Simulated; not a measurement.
# HfCo2Sn, PBEsol: a self-consistent calculation at fixed positions

Program: an electronic-structure code (development build), plane waves with its own PAW datasets. The cell matches entry 1540771 of the Crystallography Open Database, at 1.021 times its volume per atom.

## Input

Lengths are in Å, energies in eV and positions fractional. Keys for the starting density, mixing and convergence are left out.

```yaml
crystal:
  lattice:
    - [0.0, 3.130809, 3.130809]
    - [3.130809, 0.0, 3.130809]
    - [3.130809, 3.130809, 0.0]
  atoms:
    - { symbol: Hf, position: [0.0, 0.0, 0.0] }
    - { symbol: Co, position: [0.25, 0.25, 0.25] }
    - { symbol: Co, position: [0.75, 0.75, 0.75] }
    - { symbol: Sn, position: [0.5, 0.5, 0.5] }
kpoints:
  mp_grid: { grid: [5, 5, 5], shift: [0.0, 0.0, 0.0] }
magnetization:
  spin_polarized: false
scf:
  occupations: { method: fermi_dirac, width: 0.0406 }
  lower_state_search: "off"
hamiltonian:
  pseudopotentials: { kind: paw }
  xc: pbesol
basis:
  ecutwfc: 420
```

## Result

- Free energy: -31735.2387 eV per cell, -7933.8097 eV per atom (its zero depends on the PAW datasets)
- Energy extrapolated to zero smearing: -31735.2224 eV per cell
- Valence electrons: 74
- k-points at the start of the run: 10
- Spin: not polarised

Electrons near each atom are the smooth valence density's integral over a sphere (radii in Å: Hf 1.40, Co 1.39, Sn 1.40). The spheres may overlap, only waves up to 11 Å⁻¹ are summed, and the values aren't ionic charges.

| Atom | Electrons |
|---|---|
| Hf 1 | 24.12 |
| Co 2 | 16.92 |
| Co 3 | 16.92 |
| Sn 4 | 12.52 |

Long-wave Fourier components of the smooth valence density, as its integral over the cell times exp(-iG·r), in electrons:

| h k l | d, Å | Re | Im |
|---|---|---|---|
| 0 0 1 | 3.615 | 9.96 | 0.00 |
| 0 1 0 | 3.615 | 9.96 | 0.00 |
| 1 0 0 | 3.615 | 9.96 | 0.00 |
| 1 1 1 | 3.615 | 9.96 | 0.00 |
| 0 1 1 | 3.131 | 0.47 | 0.00 |
| 1 0 1 | 3.131 | 0.47 | 0.00 |
| 1 1 0 | 3.131 | 0.47 | 0.00 |
| 0 1 -1 | 2.214 | 40.2 | 0.00 |
| 1 0 -1 | 2.214 | 40.2 | 0.00 |
| 1 1 2 | 2.214 | 40.2 | 0.00 |
| 1 2 1 | 2.214 | 40.2 | 0.00 |
| 1 -1 0 | 2.214 | 40.2 | 0.00 |
| 2 1 1 | 2.214 | 40.2 | 0.00 |
| 0 1 2 | 1.888 | 6.48 | 0.00 |

This state isn't known to be the ground state.
